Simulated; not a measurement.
# Yb2Er2O4, r2SCAN: a self-consistent calculation at fixed positions

Program: an electronic-structure code (development build), plane waves with its own PAW datasets. The cell is a known structure type with other elements put in, at an estimated volume. It was generated, and needn't be a real material.

## Input

Lengths are in Å, energies in eV and positions fractional. Keys for the starting density, mixing and convergence are left out.

```yaml
crystal:
  lattice:
    - [0.0, 4.747419, 0.0]
    - [4.747419, 0.0, 0.0]
    - [2.37371, 2.37371, -5.477792]
  atoms:
    - { symbol: Yb, position: [0.5, 0.5, 0.0] }
    - { symbol: Yb, position: [0.25, 0.75, 0.5] }
    - { symbol: Er, position: [0.0, 0.0, 0.0] }
    - { symbol: Er, position: [0.75, 0.25, 0.5] }
    - { symbol: O, position: [0.2234, 0.2234, 0.5532] }
    - { symbol: O, position: [0.9734, 0.4734, 0.0532] }
    - { symbol: O, position: [0.5266, 0.0266, 0.9468] }
    - { symbol: O, position: [0.7766, 0.7766, 0.4468] }
kpoints:
  mp_grid: { grid: [4, 4, 4], shift: [0.0, 0.0, 0.5] }
magnetization:
  spin_polarized: false
scf:
  occupations: { method: fermi_dirac, width: 0.1161 }
  lower_state_search: standard
hamiltonian:
  pseudopotentials: { kind: paw }
  xc: r2scan
basis:
  ecutwfc: 500
```

## Result

- Free energy: -54093.3301 eV per cell, -6761.6663 eV per atom (its zero depends on the PAW datasets)
- Energy extrapolated to zero smearing: -54092.8537 eV per cell
- Valence electrons: 116
- k-points at the start of the run: 32 (the crystal's symmetry wasn't imposed)
- Spin: not polarised

Electrons near each atom are the smooth valence density's integral over a sphere (radii in Å: Yb 1.40, Er 1.40, O 0.95). The spheres may overlap, only waves up to 11 Å⁻¹ are summed, and the values aren't ionic charges.

| Atom | Electrons |
|---|---|
| Yb 1 | 22.18 |
| Yb 2 | 22.18 |
| Er 3 | 20.14 |
| Er 4 | 20.14 |
| O 5 | 5.67 |
| O 6 | 5.67 |
| O 7 | 5.67 |
| O 8 | 5.67 |

Long-wave Fourier components of the smooth valence density, as its integral over the cell times exp(-iG·r), in electrons:

| h k l | d, Å | Re | Im |
|---|---|---|---|
| 0 1 1 | 4.356 | -0.16 | -0.16 |
| 1 0 1 | 4.356 | -0.16 | 0.16 |
| 0 1 0 | 4.356 | -0.16 | 0.16 |
| 1 0 0 | 4.356 | -0.16 | -0.16 |
| 0 1 2 | 2.895 | -6.20 | 6.20 |
| 1 0 2 | 2.895 | -6.20 | -6.20 |
| 0 1 -1 | 2.895 | -6.20 | -6.20 |
| 1 0 -1 | 2.895 | -6.20 | 6.20 |
| 1 1 2 | 2.862 | 43.8 | 0.00 |
| 1 -1 1 | 2.862 | 43.8 | 0.00 |
| 1 -1 -1 | 2.862 | 43.8 | 0.00 |
| 1 1 0 | 2.862 | 43.8 | 0.00 |
| 0 0 2 | 2.739 | 72.4 | 0.00 |
| 0 2 1 | 2.374 | 67.7 | 0.00 |

This state isn't known to be the ground state.
